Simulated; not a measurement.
# Ge2Fe4O8, a composed functional: a self-consistent calculation at fixed positions

Program: an electronic-structure code (development build), plane waves with its own PAW datasets. The cell is a slab in vacuum. It was generated, and needn't be a real material.

## Input

Lengths are in Å, energies in eV and positions fractional. Keys for the starting density, mixing and convergence are left out.

```yaml
crystal:
  lattice:
    - [6.085713, 0.0, 0.0]
    - [3.078509, 5.21612, 0.0]
    - [0.0, 0.0, 21.50177815]
  atoms:
    - { symbol: Ge, position: [0.260793, 0.22292, 0.45388159] }
    - { symbol: Ge, position: [0.90794, 0.882189, 0.39531614] }
    - { symbol: Fe, position: [0.753551, 0.740301, 0.54505044] }
    - { symbol: Fe, position: [0.212816, 0.743115, 0.53871608] }
    - { symbol: Fe, position: [0.539638, 0.569795, 0.41853881] }
    - { symbol: Fe, position: [0.715128, 0.236111, 0.53754784] }
    - { symbol: O, position: [0.405447, 0.378798, 0.47960139] }
    - { symbol: O, position: [0.57918, 0.061426, 0.60133422] }
    - { symbol: O, position: [0.574222, 0.577795, 0.59462622] }
    - { symbol: O, position: [0.060899, 0.570693, 0.59862599] }
    - { symbol: O, position: [0.897221, 0.357799, 0.47793373] }
    - { symbol: O, position: [0.055804, 0.065221, 0.60468386] }
    - { symbol: O, position: [0.398967, 0.907838, 0.47743057] }
    - { symbol: O, position: [0.907641, 0.901288, 0.48416036] }
kpoints:
  mp_grid: { grid: [4, 4, 1], shift: [0.5, 0.5, 0.0] }
magnetization:
  spin_polarized: false
scf:
  occupations: { method: fermi_dirac }
  lower_state_search: "off"
hamiltonian:
  pseudopotentials: { kind: paw }
  xc: { exchange: r2scan, correlation: pbe }
efield:
  axis: 3
  dipole_correction: true
basis:
  ecutwfc: 500
```

## Result

- Free energy: -31070.7817 eV per cell, -2219.3416 eV per atom (its zero depends on the PAW datasets)
- Energy extrapolated to zero smearing: -31070.4408 eV per cell
- Valence electrons: 140
- k-points at the start of the run: 8
- Spin: not polarised

Electrons near each atom are the smooth valence density's integral over a sphere (radii in Å: Ge 1.40, Fe 1.40, O 0.95). The spheres may overlap, only waves up to 11 Å⁻¹ are summed, and the values aren't ionic charges.

| Atom | Electrons |
|---|---|
| Ge 1 | 14.17 |
| Ge 2 | 12.66 |
| Fe 3 | 15.43 |
| Fe 4 | 15.31 |
| Fe 5 | 14.94 |
| Fe 6 | 15.47 |
| O 7 | 5.82 |
| O 8 | 5.32 |
| O 9 | 5.41 |
| O 10 | 5.35 |
| O 11 | 5.61 |
| O 12 | 5.26 |
| O 13 | 5.74 |
| O 14 | 5.70 |

Long-wave Fourier components of the smooth valence density, as its integral over the cell times exp(-iG·r), in electrons:

| h k l | d, Å | Re | Im |
|---|---|---|---|
| 0 0 1 | 21.502 | -127 | 2.94 |
| 0 0 2 | 10.751 | 92.9 | -5.52 |
| 0 0 3 | 7.167 | -49.8 | 7.36 |
| 0 0 4 | 5.375 | 11.3 | -8.28 |
| 1 1 0 | 5.272 | 15.7 | 8.80 |
| 1 0 0 | 5.241 | -3.25 | 13.1 |
| 0 1 0 | 5.216 | -0.05 | 14.9 |
| 1 1 1 | 5.121 | -13.5 | -8.59 |
| 1 1 -1 | 5.121 | -14.3 | -6.00 |
| 1 0 1 | 5.092 | 1.53 | -9.59 |
| 1 0 -1 | 5.092 | 6.08 | -12.5 |
| 0 1 1 | 5.069 | 0.55 | -11.9 |
| 0 1 -1 | 5.069 | 0.77 | -12.8 |
| 1 1 2 | 4.734 | 10.2 | 4.52 |

This state isn't known to be the ground state.
